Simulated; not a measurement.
# YTaBa2F6, r2SCAN: a self-consistent calculation at fixed positions

Program: an electronic-structure code (development build), plane waves with its own PAW datasets. The cell is a known structure type with other elements put in, then strained and with its atoms displaced. It was generated, and needn't be a real material.

## Input

Lengths are in Å, energies in eV and positions fractional. Keys for the starting density, mixing and convergence are left out.

```yaml
crystal:
  lattice:
    - [-0.036734, 4.409538, 4.424828]
    - [4.309175, 0.022165, 4.36593]
    - [4.466252, 4.507717, -0.134913]
  atoms:
    - { symbol: "Y", position: [0.001894, 0.011024, 0.991441] }
    - { symbol: Ta, position: [0.478644, 0.506993, 0.486182] }
    - { symbol: Ba, position: [0.261932, 0.255244, 0.246114] }
    - { symbol: Ba, position: [0.719577, 0.752786, 0.773367] }
    - { symbol: F, position: [0.754328, 0.271093, 0.261174] }
    - { symbol: F, position: [0.280998, 0.706927, 0.260328] }
    - { symbol: F, position: [0.252181, 0.747265, 0.709192] }
    - { symbol: F, position: [0.734754, 0.258687, 0.743262] }
    - { symbol: F, position: [0.282622, 0.262099, 0.723857] }
    - { symbol: F, position: [0.761627, 0.738904, 0.268362] }
kpoints:
  mp_grid: { grid: [4, 4, 4], shift: [0.0, 0.5, 0.5] }
magnetization:
  spin_polarized: false
scf:
  occupations: { method: fermi_dirac }
  lower_state_search: "off"
hamiltonian:
  pseudopotentials: { kind: paw }
  xc: r2scan
basis:
  ecutwfc: 500
```

## Result

- Free energy: -30597.6052 eV per cell, -3059.7605 eV per atom (its zero depends on the PAW datasets)
- Energy extrapolated to zero smearing: -30597.4212 eV per cell
- Valence electrons: 86
- k-points at the start of the run: 32
- Spin: not polarised

Electrons near each atom are the smooth valence density's integral over a sphere (radii in Å: Y 1.40, Ta 1.40, Ba 1.40, F 0.96). The spheres may overlap, only waves up to 11 Å⁻¹ are summed, and the values aren't ionic charges.

| Atom | Electrons |
|---|---|
| Y 1 | 9.01 |
| Ta 2 | 11.77 |
| Ba 3 | 7.42 |
| Ba 4 | 7.41 |
| F 5 | 6.77 |
| F 6 | 6.82 |
| F 7 | 6.76 |
| F 8 | 6.73 |
| F 9 | 6.79 |
| F 10 | 6.73 |

Long-wave Fourier components of the smooth valence density, as its integral over the cell times exp(-iG·r), in electrons:

| h k l | d, Å | Re | Im |
|---|---|---|---|
| 0 0 1 | 5.276 | -5.25 | -0.74 |
| 1 0 0 | 5.123 | -6.17 | -1.36 |
| 1 1 1 | 5.067 | -4.52 | -2.07 |
| 0 1 0 | 5.032 | -5.92 | -0.28 |
| 1 1 0 | 4.459 | 17.8 | 1.34 |
| 1 0 1 | 4.446 | 17.4 | 2.57 |
| 0 1 1 | 4.402 | 17.9 | 2.32 |
| 1 0 -1 | 3.203 | 9.53 | 3.44 |
| 0 1 -1 | 3.174 | 9.35 | -4.02 |
| 1 1 2 | 3.171 | 9.63 | -1.24 |
| 2 1 1 | 3.123 | 8.26 | 4.94 |
| 1 -1 0 | 3.087 | 8.65 | 1.85 |
| 1 2 1 | 3.067 | 8.34 | 3.48 |
| 1 1 -1 | 2.737 | -1.23 | -1.31 |

This state isn't known to be the ground state.
